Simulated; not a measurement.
# O2Na5SIr, r2SCAN: a self-consistent calculation at fixed positions

Program: an electronic-structure code (development build), plane waves with its own PAW datasets. The cell is a known structure type with other elements put in, at an estimated volume. It was generated, and needn't be a real material.

## Input

Lengths are in Å, energies in eV and positions fractional. Keys for the starting density, mixing and convergence are left out.

```yaml
crystal:
  lattice:
    - [4.629677, 0.0, 0.0]
    - [0.0, 4.629677, 0.0]
    - [0.0, 0.0, 8.226304]
  atoms:
    - { symbol: O, position: [0.0, 0.0, 0.2191] }
    - { symbol: O, position: [0.0, 0.0, 0.7809] }
    - { symbol: Na, position: [0.0, 0.5, 0.2575] }
    - { symbol: Na, position: [0.5, 0.0, 0.2575] }
    - { symbol: Na, position: [0.0, 0.5, 0.7425] }
    - { symbol: Na, position: [0.5, 0.0, 0.7425] }
    - { symbol: S, position: [0.5, 0.5, 0.5] }
    - { symbol: Na, position: [0.0, 0.0, 0.5] }
    - { symbol: Ir, position: [0.0, 0.0, 0.0] }
kpoints:
  mp_grid: { grid: [4, 4, 3], shift: [0.0, 0.0, 0.0] }
magnetization:
  spin_polarized: false
scf:
  occupations: { method: gaussian, width: 0.0601 }
  lower_state_search: "off"
hamiltonian:
  pseudopotentials: { kind: paw }
  xc: r2scan
basis:
  ecutwfc: 500
```

## Result

- Free energy: -21438.3993 eV per cell, -2382.0444 eV per atom (its zero depends on the PAW datasets)
- Energy extrapolated to zero smearing: -21438.3743 eV per cell
- Valence electrons: 80
- k-points at the start of the run: 12
- Spin: not polarised

Electrons near each atom are the smooth valence density's integral over a sphere (radii in Å: O 0.95, Na 1.40, S 1.32, Ir 1.40). The spheres may overlap, only waves up to 11 Å⁻¹ are summed, and the values aren't ionic charges.

| Atom | Electrons |
|---|---|
| O 1 | 5.80 |
| O 2 | 5.80 |
| Na 3 | 8.33 |
| Na 4 | 8.33 |
| Na 5 | 8.33 |
| Na 6 | 8.33 |
| S 7 | 5.25 |
| Na 8 | 8.32 |
| Ir 9 | 16.63 |

Long-wave Fourier components of the smooth valence density, as its integral over the cell times exp(-iG·r), in electrons:

| h k l | d, Å | Re | Im |
|---|---|---|---|
| 0 0 1 | 8.226 | 2.53 | 0.00 |
| 0 1 0 | 4.630 | 27.5 | 0.00 |
| 1 0 0 | 4.630 | 27.5 | 0.00 |
| 0 0 2 | 4.113 | -14.9 | 0.00 |
| 0 1 1 | 4.035 | 11.1 | 0.00 |
| 0 1 -1 | 4.035 | 11.1 | 0.00 |
| 1 0 1 | 4.035 | 11.1 | 0.00 |
| 1 0 -1 | 4.035 | 11.1 | 0.00 |
| 1 1 0 | 3.274 | 2.56 | 0.00 |
| 1 -1 0 | 3.274 | 2.56 | 0.00 |
| 0 1 2 | 3.075 | 5.50 | 0.00 |
| 0 1 -2 | 3.075 | 5.50 | 0.00 |
| 1 0 2 | 3.075 | 5.50 | 0.00 |
| 1 0 -2 | 3.075 | 5.50 | 0.00 |

This state isn't known to be the ground state.
